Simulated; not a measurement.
# CdH6, r2SCAN: a self-consistent calculation at fixed positions

Program: an electronic-structure code (development build), plane waves with its own PAW datasets. The system is an isolated atom, molecule or cluster in a periodic box.

## Input

Lengths are in Å, energies in eV and positions fractional. Keys for the starting density, mixing and convergence are left out.

```yaml
crystal:
  lattice:
    - [11.922403, 0.0, 0.0]
    - [0.0, 11.165529, 0.0]
    - [0.0, 0.0, 11.405258]
  atoms:
    - { symbol: Cd, position: [0.498004156, 0.501499565, 0.499987617], spin: 2.0 }
    - { symbol: H, position: [0.512613889, 0.386894753, 0.416711763] }
    - { symbol: H, position: [0.545786878, 0.425837864, 0.606820022] }
    - { symbol: H, position: [0.485808848, 0.613105247, 0.584695049] }
    - { symbol: H, position: [0.454465656, 0.576046453, 0.393179978] }
    - { symbol: H, position: [0.37792561, 0.462497194, 0.530874114] }
    - { symbol: H, position: [0.62207439, 0.538151861, 0.472647315] }
kpoints:
  mp_grid: { grid: [1, 1, 1], shift: [0.0, 0.0, 0.0] }
magnetization:
  spin_polarized: true
scf:
  occupations: { method: methfessel_paxton, width: 0.0708 }
hamiltonian:
  pseudopotentials: { kind: paw }
  xc: r2scan
basis:
  ecutwfc: 500
```

## Result

- Free energy: -8356.7435 eV per cell, -1193.8205 eV per atom (its zero depends on the PAW datasets)
- Energy extrapolated to zero smearing: -8356.7435 eV per cell
- Valence electrons: 26
- k-points at the start of the run: 1
- Spin: collinear, with every site's spin moment under 0.01 μB

Electrons near each atom are the smooth valence density's integral over a sphere (radii in Å: Cd 1.40, H 0.66). The spheres may overlap, only waves up to 11 Å⁻¹ are summed, and the values aren't ionic charges.

| Atom | Electrons |
|---|---|
| Cd 1 | 19.95 |
| H 2 | 0.63 |
| H 3 | 0.64 |
| H 4 | 0.64 |
| H 5 | 0.66 |
| H 6 | 0.68 |
| H 7 | 0.66 |

Long-wave Fourier components of the smooth valence density, as its integral over the cell times exp(-iG·r), in electrons:

| h k l | d, Å | Re | Im |
|---|---|---|---|
| 1 0 0 | 11.922 | -24.6 | -0.25 |
| 0 0 1 | 11.405 | -24.4 | 0.02 |
| 0 1 0 | 11.165 | -24.4 | 0.20 |
| 1 0 1 | 8.242 | 23.1 | 0.22 |
| 1 0 -1 | 8.242 | 23.2 | 0.26 |
| 1 1 0 | 8.150 | 23.1 | 0.05 |
| 1 -1 0 | 8.150 | 23.1 | 0.43 |
| 0 1 1 | 7.979 | 23.0 | -0.21 |
| 0 1 -1 | 7.979 | 23.0 | -0.16 |
| 1 1 1 | 6.631 | -21.8 | -0.03 |
| 1 1 -1 | 6.631 | -21.9 | -0.07 |
| 1 -1 1 | 6.631 | -21.9 | -0.39 |
| 1 -1 -1 | 6.631 | -21.8 | -0.43 |
| 2 0 0 | 5.961 | 21.1 | 0.46 |

This state isn't known to be the ground state.
